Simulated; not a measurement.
# O8Cd4W2, r2SCAN: a self-consistent calculation at fixed positions

Program: an electronic-structure code (development build), plane waves with its own PAW datasets. The cell is a known structure type with other elements put in, then strained and with its atoms displaced. It was generated, and needn't be a real material.

## Input

Lengths are in Å, energies in eV and positions fractional. Keys for the starting density, mixing and convergence are left out.

```yaml
crystal:
  lattice:
    - [5.347801, 0.104205, 0.089944]
    - [0.185789, 9.299309, 0.022256]
    - [0.051783, 0.007187, 3.274008]
  atoms:
    - { symbol: O, position: [0.384646, 0.314117, 0.040892] }
    - { symbol: O, position: [0.648482, 0.696272, 0.999143] }
    - { symbol: O, position: [0.855133, 0.203151, 0.98771] }
    - { symbol: O, position: [0.161985, 0.805887, 0.006754] }
    - { symbol: Cd, position: [0.03609, 0.319197, 0.534097] }
    - { symbol: Cd, position: [0.924328, 0.678975, 0.515919] }
    - { symbol: Cd, position: [0.541321, 0.181322, 0.49047] }
    - { symbol: Cd, position: [0.45885, 0.807601, 0.530345] }
    - { symbol: W, position: [0.016742, 0.999391, 0.004601] }
    - { symbol: W, position: [0.501182, 0.490733, 0.95127] }
    - { symbol: O, position: [0.219161, 0.04153, 0.496598] }
    - { symbol: O, position: [0.816434, 0.954895, 0.497464] }
    - { symbol: O, position: [0.713718, 0.454665, 0.552339] }
    - { symbol: O, position: [0.290013, 0.557165, 0.534299] }
kpoints:
  mp_grid: { grid: [4, 2, 6], shift: [0.5, 0.5, 0.5] }
magnetization:
  spin_polarized: false
scf:
  occupations: { method: fermi_dirac }
  lower_state_search: "off"
hamiltonian:
  pseudopotentials: { kind: paw }
  xc: r2scan
basis:
  ecutwfc: 500
```

## Result

- Free energy: -58411.8288 eV per cell, -4172.2735 eV per atom (its zero depends on the PAW datasets)
- Energy extrapolated to zero smearing: -58411.6797 eV per cell
- Valence electrons: 156
- k-points at the start of the run: 24
- Spin: not polarised

Electrons near each atom are the smooth valence density's integral over a sphere (radii in Å: O 0.95, Cd 1.40, W 1.40). The spheres may overlap, only waves up to 11 Å⁻¹ are summed, and the values aren't ionic charges.

| Atom | Electrons |
|---|---|
| O 1 | 5.88 |
| O 2 | 5.80 |
| O 3 | 5.77 |
| O 4 | 5.79 |
| Cd 5 | 18.93 |
| Cd 6 | 18.84 |
| Cd 7 | 18.86 |
| Cd 8 | 18.90 |
| W 9 | 13.07 |
| W 10 | 13.75 |
| O 11 | 5.83 |
| O 12 | 5.81 |
| O 13 | 5.97 |
| O 14 | 5.80 |

Long-wave Fourier components of the smooth valence density, as its integral over the cell times exp(-iG·r), in electrons:

| h k l | d, Å | Re | Im |
|---|---|---|---|
| 0 1 0 | 9.294 | -1.80 | 0.32 |
| 1 0 0 | 5.343 | -1.67 | 3.05 |
| 1 1 0 | 4.713 | 4.19 | -4.26 |
| 0 2 0 | 4.647 | -22.7 | -0.03 |
| 1 -1 0 | 4.555 | 5.67 | -2.60 |
| 1 2 0 | 3.577 | 15.8 | -2.19 |
| 1 -2 0 | 3.440 | -8.74 | -4.61 |
| 0 0 1 | 3.273 | -40.4 | 9.81 |
| 0 3 0 | 3.098 | 3.13 | -2.80 |
| 0 1 1 | 3.090 | -1.54 | -6.73 |
| 0 1 -1 | 3.083 | 2.70 | 4.78 |
| 1 0 1 | 2.832 | -0.92 | -2.67 |
| 1 0 -1 | 2.751 | 0.72 | -3.19 |
| 1 1 1 | 2.727 | 39.4 | 2.22 |

This state isn't known to be the ground state.
